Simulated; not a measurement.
# H8I2N4Zn, r2SCAN: a self-consistent calculation at fixed positions

Program: an electronic-structure code (development build), plane waves with its own PAW datasets. The cell is a known structure type with other elements put in, then strained and with its atoms displaced. It was generated, and needn't be a real material.

## Input

Lengths are in Å, energies in eV and positions fractional. Keys for the starting density, mixing and convergence are left out.

```yaml
crystal:
  lattice:
    - [4.921466, 4.285165, -0.053064]
    - [4.876429, -4.234044, 0.047361]
    - [1.207676, 0.056744, -4.39336]
  atoms:
    - { symbol: H, position: [0.326402, 0.002848, 0.44978] }
    - { symbol: H, position: [0.987423, 0.686554, 0.545785] }
    - { symbol: H, position: [0.677835, 0.998341, 0.545538] }
    - { symbol: H, position: [0.995508, 0.323578, 0.45945] }
    - { symbol: I, position: [0.281324, 0.282703, 0.001049] }
    - { symbol: I, position: [0.707052, 0.715544, 0.008153] }
    - { symbol: "N", position: [0.238847, 0.867299, 0.606972] }
    - { symbol: "N", position: [0.144589, 0.758205, 0.377953] }
    - { symbol: "N", position: [0.757336, 0.145726, 0.377331] }
    - { symbol: "N", position: [0.858114, 0.243554, 0.623534] }
    - { symbol: H, position: [0.385313, 0.734538, 0.682243] }
    - { symbol: H, position: [0.268546, 0.620936, 0.329147] }
    - { symbol: H, position: [0.622545, 0.268302, 0.335504] }
    - { symbol: H, position: [0.742112, 0.386891, 0.675205] }
    - { symbol: Zn, position: [0.00211, 0.996007, 0.992061] }
kpoints:
  mp_grid: { grid: [3, 3, 4], shift: [0.0, 0.0, 0.5] }
magnetization:
  spin_polarized: false
scf:
  occupations: { method: fermi_dirac }
  lower_state_search: "off"
hamiltonian:
  pseudopotentials: { kind: paw }
  xc: r2scan
basis:
  ecutwfc: 500
```

## Result

- Free energy: -20049.0370 eV per cell, -1336.6025 eV per atom (its zero depends on the PAW datasets)
- Energy extrapolated to zero smearing: -20049.0370 eV per cell
- Valence electrons: 74
- k-points at the start of the run: 18
- Spin: not polarised

Electrons near each atom are the smooth valence density's integral over a sphere (radii in Å: H 0.66, I 1.40, N 1.02, Zn 1.40). The spheres may overlap, only waves up to 11 Å⁻¹ are summed, and the values aren't ionic charges.

| Atom | Electrons |
|---|---|
| H 1 | 0.75 |
| H 2 | 0.67 |
| H 3 | 0.69 |
| H 4 | 0.76 |
| I 5 | 15.14 |
| I 6 | 15.13 |
| N 7 | 4.95 |
| N 8 | 4.97 |
| N 9 | 4.96 |
| N 10 | 4.99 |
| H 11 | 0.64 |
| H 12 | 0.77 |
| H 13 | 0.78 |
| H 14 | 0.77 |
| Zn 15 | 10.97 |

Long-wave Fourier components of the smooth valence density, as its integral over the cell times exp(-iG·r), in electrons:

| h k l | d, Å | Re | Im |
|---|---|---|---|
| 1 0 0 | 6.338 | 9.74 | -0.32 |
| 0 1 0 | 6.313 | 10.4 | 0.00 |
| 1 1 0 | 4.723 | 0.19 | -1.30 |
| 0 0 1 | 4.392 | 19.9 | -0.48 |
| 1 -1 0 | 4.259 | 20.4 | 0.12 |
| 1 0 1 | 3.994 | 0.39 | 0.60 |
| 0 1 1 | 3.911 | 1.40 | 0.69 |
| 1 1 1 | 3.751 | -14.3 | 0.23 |
| 0 1 -1 | 3.362 | -0.92 | -0.33 |
| 1 0 -1 | 3.319 | -0.60 | -0.87 |
| 2 0 0 | 3.169 | -19.4 | -1.55 |
| 0 2 0 | 3.156 | -19.5 | 0.44 |
| 1 -1 1 | 3.093 | 38.0 | 0.87 |
| 1 -1 -1 | 3.022 | 37.4 | 0.50 |

This state isn't known to be the ground state.
